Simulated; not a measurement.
# N4S4Sr2C4, PBE: a self-consistent calculation at fixed positions

Program: an electronic-structure code (development build), plane waves with its own PAW datasets. The cell is disordered. It was generated, and needn't be a real material.

## Input

Lengths are in Å, energies in eV and positions fractional. Keys for the starting density, mixing and convergence are left out.

```yaml
crystal:
  lattice:
    - [6.136311, 0.179794, -0.208731]
    - [-1.376079, 6.790125, 0.489787]
    - [0.170319, -0.129756, 7.007471]
  atoms:
    - { symbol: "N", position: [0.592688, 0.508931, 0.48804] }
    - { symbol: "N", position: [0.734368, 0.069448, 0.695671] }
    - { symbol: "N", position: [0.073283, 0.73273, 0.067141] }
    - { symbol: "N", position: [0.123124, 0.812567, 0.673101] }
    - { symbol: S, position: [0.476788, 0.583173, 0.157988] }
    - { symbol: S, position: [0.977288, 0.633147, 0.395199] }
    - { symbol: S, position: [0.381403, 0.088607, 0.549687] }
    - { symbol: S, position: [0.157547, 0.314815, 0.323567] }
    - { symbol: Sr, position: [0.487969, 0.064542, 0.084306] }
    - { symbol: Sr, position: [0.148852, 0.409167, 0.791598] }
    - { symbol: C, position: [0.970282, 0.011904, 0.178348] }
    - { symbol: C, position: [0.591321, 0.72423, 0.830062] }
    - { symbol: C, position: [0.990178, 0.973071, 0.878017] }
    - { symbol: C, position: [0.971708, 0.003015, 0.486231] }
kpoints:
  mp_grid: { grid: [3, 3, 3], shift: [0.5, 0.5, 0.0] }
magnetization:
  spin_polarized: false
scf:
  occupations: { method: fermi_dirac }
  lower_state_search: "off"
hamiltonian:
  pseudopotentials: { kind: paw }
  xc: pbe
basis:
  ecutwfc: 420
```

## Result

- Free energy: -13203.8113 eV per cell, -943.1294 eV per atom (its zero depends on the PAW datasets)
- Energy extrapolated to zero smearing: -13203.6366 eV per cell
- Valence electrons: 80
- k-points at the start of the run: 14
- Spin: not polarised

Electrons near each atom are the smooth valence density's integral over a sphere (radii in Å: N 1.02, S 1.32, Sr 1.40, C 1.06). The spheres may overlap, only waves up to 11 Å⁻¹ are summed, and the values aren't ionic charges.

| Atom | Electrons |
|---|---|
| N 1 | 4.15 |
| N 2 | 4.25 |
| N 3 | 4.23 |
| N 4 | 4.27 |
| S 5 | 4.94 |
| S 6 | 4.82 |
| S 7 | 4.91 |
| S 8 | 4.99 |
| Sr 9 | 7.89 |
| Sr 10 | 7.89 |
| C 11 | 3.08 |
| C 12 | 2.92 |
| C 13 | 3.04 |
| C 14 | 3.02 |

Long-wave Fourier components of the smooth valence density, as the integral over the cell of the density times exp(-iG·r), in electrons:

| h k l | d, Å | Re | Im |
|---|---|---|---|
| 0 0 1 | 7.003 | -1.10 | 1.64 |
| 0 1 0 | 6.835 | 5.98 | 2.48 |
| 1 0 0 | 6.051 | 6.24 | -8.98 |
| 0 1 1 | 5.009 | 3.35 | 6.78 |
| 1 -1 0 | 4.974 | 4.82 | -0.19 |
| 0 1 -1 | 4.781 | 3.72 | 0.70 |
| 1 0 -1 | 4.583 | -2.71 | -4.85 |
| 1 0 1 | 4.574 | -3.67 | 1.12 |
| 1 1 0 | 4.188 | -1.50 | 9.31 |
| 1 -1 -1 | 4.125 | 1.71 | 7.81 |
| 1 -1 1 | 3.989 | -9.67 | 2.14 |
| 1 1 1 | 3.638 | -3.94 | 3.43 |
| 1 1 -1 | 3.552 | 0.94 | 2.83 |
| 0 0 2 | 3.501 | -1.09 | -5.81 |

This state isn't known to be the ground state.
